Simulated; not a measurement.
# KO4Cl, a composed functional: a self-consistent calculation at fixed positions

Program: an electronic-structure code (development build), plane waves with its own PAW datasets. The cell is a crystal's, with a point defect. It was generated, and needn't be a real material.

## Input

Lengths are in Å, energies in eV and positions fractional. Keys for the starting density, mixing and convergence are left out.

```yaml
crystal:
  lattice:
    - [-0.011315, 3.799678, 3.71804]
    - [3.692187, 0.024314, 3.682411]
    - [3.735935, 3.807797, -0.019434]
  atoms:
    - { symbol: K, position: [0.483981, 0.531342, 0.470713] }
    - { symbol: O, position: [0.027401, 0.022305, 0.993128] }
    - { symbol: O, position: [0.131381, 0.102315, 0.129139] }
    - { symbol: Cl, position: [0.652013, 0.156293, 0.082492] }
    - { symbol: O, position: [0.14882, 0.106883, 0.616511] }
    - { symbol: O, position: [0.121453, 0.629407, 0.163396] }
kpoints:
  mp_grid: { grid: [3, 3, 3], shift: [0, 0, 0] }
magnetization:
  spin_polarized: false
scf:
  occupations: { method: fermi_dirac, width: 0.0484 }
hamiltonian:
  pseudopotentials: { kind: paw }
  xc: { preset: r2scan0, exx: 0.398 }
total_charge: -1
basis:
  ecutwfc: 500
```

## Result

The hybrid ran on the mesh above. Its free energy and density were then corrected to a 4×4×4 mesh, by adding the change that an r2SCAN run showed between the two meshes.

- Free energy: -4878.4038 eV per cell, -813.0673 eV per atom (its zero depends on the PAW datasets)
- Valence electrons: 41
- k-points at the start of the run: 14
- Spin: not polarised

Electrons near each atom are the smooth valence density's integral over a sphere (radii in Å: K 1.40, O 0.95, Cl 1.28). The spheres may overlap, only waves up to 11 Å⁻¹ are summed, and the values aren't ionic charges.

| Atom | Electrons |
|---|---|
| K 1 | 7.84 |
| O 2 | 5.89 |
| O 3 | 5.75 |
| Cl 4 | 6.67 |
| O 5 | 5.47 |
| O 6 | 5.44 |

Long-wave Fourier components of the smooth valence density, as its integral over the cell times exp(-iG·r), in electrons:

| h k l | d, Å | Re | Im |
|---|---|---|---|
| 0 0 1 | 4.346 | 5.14 | -8.27 |
| 1 0 0 | 4.334 | 6.01 | -9.28 |
| 1 1 1 | 4.315 | 6.82 | 3.84 |
| 0 1 0 | 4.278 | 5.82 | -6.07 |
| 1 0 1 | 3.791 | 8.98 | 0.61 |
| 0 1 1 | 3.719 | 11.9 | -0.04 |
| 1 1 0 | 3.710 | 12.2 | -2.81 |
| 1 1 2 | 2.667 | 5.83 | -1.45 |
| 2 1 1 | 2.657 | 8.53 | -1.46 |
| 1 0 -1 | 2.646 | 9.16 | 1.84 |
| 0 1 -1 | 2.646 | 5.96 | -4.04 |
| 1 -1 0 | 2.644 | 8.61 | -0.87 |
| 1 2 1 | 2.607 | 6.24 | -1.92 |
| 1 0 2 | 2.284 | -7.86 | -5.98 |

This state isn't known to be the ground state.
